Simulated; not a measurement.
# Rb2RuCl6, revPBE: a self-consistent calculation at fixed positions

Program: an electronic-structure code (development build), plane waves with its own PAW datasets. The cell is a known structure type with other elements put in, at an estimated volume. It was generated, and needn't be a real material.

## Input

Lengths are in Å, energies in eV and positions fractional. Keys for the starting density, mixing and convergence are left out.

```yaml
crystal:
  lattice:
    - [0.0, 4.984551, 4.984551]
    - [4.984551, 0.0, 4.984551]
    - [4.984551, 4.984551, 0.0]
  atoms:
    - { symbol: Rb, position: [0.25, 0.25, 0.25] }
    - { symbol: Rb, position: [0.75, 0.75, 0.75] }
    - { symbol: Ru, position: [0.0, 0.0, 0.0] }
    - { symbol: Cl, position: [0.76074, 0.23926, 0.23926] }
    - { symbol: Cl, position: [0.23926, 0.76074, 0.23926] }
    - { symbol: Cl, position: [0.23926, 0.76074, 0.76074] }
    - { symbol: Cl, position: [0.76074, 0.23926, 0.76074] }
    - { symbol: Cl, position: [0.23926, 0.23926, 0.76074] }
    - { symbol: Cl, position: [0.76074, 0.76074, 0.23926] }
kpoints:
  mp_grid: { grid: [3, 3, 3], shift: [0.0, 0.0, 0.0] }
magnetization:
  spin_polarized: false
scf:
  occupations: { method: methfessel_paxton, width: 0.1 }
  lower_state_search: "off"
hamiltonian:
  pseudopotentials: { kind: paw }
  xc: revpbe
basis:
  ecutwfc: 420
```

## Result

- Free energy: -18931.9800 eV per cell, -2103.5533 eV per atom (its zero depends on the PAW datasets)
- Energy extrapolated to zero smearing: -18931.9772 eV per cell
- Valence electrons: 76
- k-points at the start of the run: 4
- Spin: not polarised

Electrons near each atom are the smooth valence density's integral over a sphere (radii in Å: Rb 1.40, Ru 1.40, Cl 1.28). The spheres may overlap, only waves up to 11 Å⁻¹ are summed, and the values aren't ionic charges.

| Atom | Electrons |
|---|---|
| Rb 1 | 7.45 |
| Rb 2 | 7.45 |
| Ru 3 | 15.00 |
| Cl 4 | 6.21 |
| Cl 5 | 6.21 |
| Cl 6 | 6.21 |
| Cl 7 | 6.21 |
| Cl 8 | 6.21 |
| Cl 9 | 6.21 |

Long-wave Fourier components of the smooth valence density, as its integral over the cell times exp(-iG·r), in electrons:

| h k l | d, Å | Re | Im |
|---|---|---|---|
| 0 0 1 | 5.756 | 16.0 | 0.00 |
| 0 1 0 | 5.756 | 16.0 | 0.00 |
| 1 0 0 | 5.756 | 16.0 | 0.00 |
| 1 1 1 | 5.756 | 16.0 | 0.00 |
| 0 1 1 | 4.985 | 11.0 | 0.00 |
| 1 0 1 | 4.985 | 11.0 | 0.00 |
| 1 1 0 | 4.985 | 11.0 | 0.00 |
| 0 1 -1 | 3.525 | 12.3 | 0.00 |
| 1 0 -1 | 3.525 | 12.3 | 0.00 |
| 1 1 2 | 3.525 | 12.3 | 0.00 |
| 1 2 1 | 3.525 | 12.3 | 0.00 |
| 1 -1 0 | 3.525 | 12.3 | 0.00 |
| 2 1 1 | 3.525 | 12.3 | 0.00 |
| 0 1 2 | 3.006 | 9.05 | 0.00 |

This state isn't known to be the ground state.
